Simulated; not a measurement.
# In4Au2Eu2, PBE: a self-consistent calculation at fixed positions

Program: an electronic-structure code (development build), plane waves with its own PAW datasets. The cell matches entry 7209385 of the Crystallography Open Database, at 1.009 times its volume per atom.

## Input

Lengths are in Å, energies in eV and positions fractional. Keys for the starting density, mixing and convergence are left out.

```yaml
crystal:
  lattice:
    - [2.34744698, 5.54390652, 0.0]
    - [2.34744698, -5.54390652, 0.0]
    - [0.0, 0.0, -7.5573651]
  atoms:
    - { symbol: In, position: [0.36364, 0.63636, 0.94763] }
    - { symbol: In, position: [0.63636, 0.36364, 0.44763] }
    - { symbol: In, position: [0.63636, 0.36364, 0.05237] }
    - { symbol: In, position: [0.36364, 0.63636, 0.55237] }
    - { symbol: Au, position: [0.78946, 0.21054, 0.75] }
    - { symbol: Au, position: [0.21054, 0.78946, 0.25] }
    - { symbol: Eu, position: [0.07593, 0.92407, 0.75] }
    - { symbol: Eu, position: [0.92407, 0.07593, 0.25] }
kpoints:
  mp_grid: { grid: [4, 4, 3], shift: [0.5, 0.5, 0.0] }
magnetization:
  spin_polarized: true
scf:
  occupations: { method: fermi_dirac, width: 0.0732 }
hamiltonian:
  pseudopotentials: { kind: paw }
  xc: pbe
basis:
  ecutwfc: 420
```

## Result

- Free energy: -66227.4813 eV per cell, -8278.4352 eV per atom (its zero depends on the PAW datasets)
- Energy extrapolated to zero smearing: -66227.4165 eV per cell
- Valence electrons: 124
- k-points at the start of the run: 12
- Spin: collinear
- Total spin moment of the cell: about 13.9 μB

Electrons near each atom are the smooth valence density's integral over a sphere (radii in Å: In 1.40, Au 1.40, Eu 1.40). The spheres may overlap, only waves up to 11 Å⁻¹ are summed, and the values aren't ionic charges. The spin moments are the program's own, from other spheres that don't overlap.

| Atom | Electrons | Spin moment, μB |
|---|---|---|
| In 1 | 11.51 | -0.01 |
| In 2 | 11.51 | -0.01 |
| In 3 | 11.51 | -0.01 |
| In 4 | 11.51 | -0.01 |
| Au 5 | 17.89 | -0.01 |
| Au 6 | 17.89 | -0.01 |
| Eu 7 | 14.78 | 6.76 |
| Eu 8 | 14.78 | 6.76 |

Long-wave Fourier components of the smooth valence density, as its integral over the cell times exp(-iG·r), in electrons:

| h k l | d, Å | Re | Im |
|---|---|---|---|
| 1 -1 0 | 5.544 | -18.8 | 0.00 |
| 1 -1 1 | 4.470 | -6.33 | 0.00 |
| 1 -1 -1 | 4.470 | 6.33 | 0.00 |
| 0 1 0 | 4.323 | 3.94 | 0.00 |
| 1 0 0 | 4.323 | 3.94 | 0.00 |
| 0 0 2 | 3.779 | -22.4 | 0.00 |
| 0 1 1 | 3.753 | 7.59 | 0.00 |
| 0 1 -1 | 3.753 | -7.59 | 0.00 |
| 1 0 1 | 3.753 | -7.59 | 0.00 |
| 1 0 -1 | 3.753 | 7.59 | 0.00 |
| 1 -1 2 | 3.122 | 6.22 | 0.00 |
| 1 -1 -2 | 3.122 | 6.22 | 0.00 |
| 1 -2 0 | 2.904 | 11.9 | 0.00 |
| 2 -1 0 | 2.904 | 11.9 | 0.00 |

This state isn't known to be the ground state.
